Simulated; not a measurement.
# Se2ErRbS, PBE: a self-consistent calculation at fixed positions

Program: an electronic-structure code (development build), plane waves with its own PAW datasets. The cell is a crystal's, with a point defect. It was generated, and needn't be a real material.

## Input

Lengths are in Å, energies in eV and positions fractional. Keys for the starting density, mixing and convergence are left out.

```yaml
crystal:
  lattice:
    - [4.320728, 0.001776, 0.00136]
    - [-2.158826, 3.755705, -0.005291]
    - [0.001548, -2.514463, 8.203829]
  atoms:
    - { symbol: Se, position: [0.236068, 0.467152, 0.697935] }
    - { symbol: Se, position: [0.76719, 0.538839, 0.299185] }
    - { symbol: Er, position: [0.493264, 0.987206, 0.494312] }
    - { symbol: Rb, position: [0.993503, 0.984115, 0.994162] }
    - { symbol: S, position: [0.74379, 0.70795, 0.649258] }
kpoints:
  mp_grid: { grid: [5, 5, 3], shift: [0.5, 0.5, 0.5] }
magnetization:
  spin_polarized: false
scf:
  occupations: { method: fermi_dirac }
  lower_state_search: "off"
hamiltonian:
  pseudopotentials: { kind: paw }
  xc: pbe
basis:
  ecutwfc: 420
```

## Result

- Free energy: -27197.4778 eV per cell, -5439.4956 eV per atom (its zero depends on the PAW datasets)
- Energy extrapolated to zero smearing: -27197.2065 eV per cell
- Valence electrons: 69
- k-points at the start of the run: 38
- Spin: not polarised

Electrons near each atom are the smooth valence density's integral over a sphere (radii in Å: Se 1.40, Er 1.40, Rb 1.40, S 1.32). The spheres may overlap, only waves up to 11 Å⁻¹ are summed, and the values aren't ionic charges.

| Atom | Electrons |
|---|---|
| Se 1 | 15.44 |
| Se 2 | 15.03 |
| Er 3 | 20.06 |
| Rb 4 | 7.50 |
| S 5 | 5.81 |

Long-wave Fourier components of the smooth valence density, as its integral over the cell times exp(-iG·r), in electrons:

| h k l | d, Å | Re | Im |
|---|---|---|---|
| 0 0 1 | 8.201 | -25.2 | 3.64 |
| 0 0 2 | 4.100 | 0.80 | -2.37 |
| 0 1 -1 | 3.715 | -5.48 | -1.83 |
| 1 0 0 | 3.704 | -8.76 | 3.14 |
| 1 -1 0 | 3.701 | -4.48 | -0.52 |
| 0 1 0 | 3.590 | -3.36 | 5.57 |
| 1 0 -1 | 3.585 | 0.37 | -1.41 |
| 1 -1 1 | 3.584 | -3.93 | 2.56 |
| 0 1 -2 | 3.209 | 38.1 | -2.11 |
| 1 0 1 | 3.199 | 38.2 | -0.40 |
| 1 -1 -1 | 3.196 | 37.9 | -3.49 |
| 0 1 1 | 2.982 | -0.80 | -3.17 |
| 1 -1 2 | 2.982 | -1.17 | -2.28 |
| 1 0 -2 | 2.982 | -1.83 | -0.95 |

This state isn't known to be the ground state.
